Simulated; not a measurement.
# RhHo, r2SCAN: a self-consistent calculation at fixed positions

Program: an electronic-structure code (development build), plane waves with its own PAW datasets. The cell matches entry 2310894 of the Crystallography Open Database, at 0.997 times its volume per atom.

## Input

Lengths are in Å, energies in eV and positions fractional. Keys for the starting density, mixing and convergence are left out.

```yaml
crystal:
  lattice:
    - [3.38431584, 0.0, 0.0]
    - [0.0, 3.38431584, 0.0]
    - [0.0, 0.0, 3.38431584]
  atoms:
    - { symbol: Rh, position: [0.5, 0.5, 0.5] }
    - { symbol: Ho, position: [0.0, 0.0, 0.0] }
kpoints:
  mp_grid: { grid: [5, 5, 5], shift: [0.5, 0.5, 0.5] }
magnetization:
  spin_polarized: true
scf:
  occupations: { method: fermi_dirac }
hamiltonian:
  pseudopotentials: { kind: paw }
  xc: r2scan
basis:
  ecutwfc: 500
```

## Result

- Free energy: -17748.9203 eV per cell, -8874.4602 eV per atom (its zero depends on the PAW datasets)
- Energy extrapolated to zero smearing: -17748.8785 eV per cell
- Valence electrons: 38
- k-points at the start of the run: 63 (the crystal's symmetry wasn't imposed)
- Spin: collinear
- Total spin moment of the cell: about 4.1 μB

Electrons near each atom are the smooth valence density's integral over a sphere (radii in Å: Rh 1.40, Ho 1.40). The spheres may overlap, only waves up to 11 Å⁻¹ are summed, and the values aren't ionic charges. The spin moments are the program's own, from other spheres that don't overlap.

| Atom | Electrons | Spin moment, μB |
|---|---|---|
| Rh 1 | 16.28 | -0.08 |
| Ho 2 | 18.94 | 4.01 |

Long-wave Fourier components of the smooth valence density, as its integral over the cell times exp(-iG·r), in electrons:

| h k l | d, Å | Re | Im |
|---|---|---|---|
| 0 0 1 | 3.384 | 2.69 | 0.00 |
| 0 1 0 | 3.384 | 2.69 | 0.00 |
| 1 0 0 | 3.384 | 2.69 | 0.00 |
| 0 1 1 | 2.393 | 19.7 | 0.00 |
| 0 1 -1 | 2.393 | 19.7 | 0.00 |
| 1 0 1 | 2.393 | 19.7 | 0.00 |
| 1 0 -1 | 2.393 | 19.7 | 0.00 |
| 1 1 0 | 2.393 | 19.7 | 0.00 |
| 1 -1 0 | 2.393 | 19.7 | 0.00 |
| 1 1 1 | 1.954 | 2.68 | 0.00 |
| 1 1 -1 | 1.954 | 2.67 | 0.00 |
| 1 -1 1 | 1.954 | 2.67 | 0.00 |
| 1 -1 -1 | 1.954 | 2.67 | 0.00 |
| 0 0 2 | 1.692 | 12.2 | 0.00 |

This state isn't known to be the ground state. An open f shell has many self-consistent states, and a run often ends in a higher one.
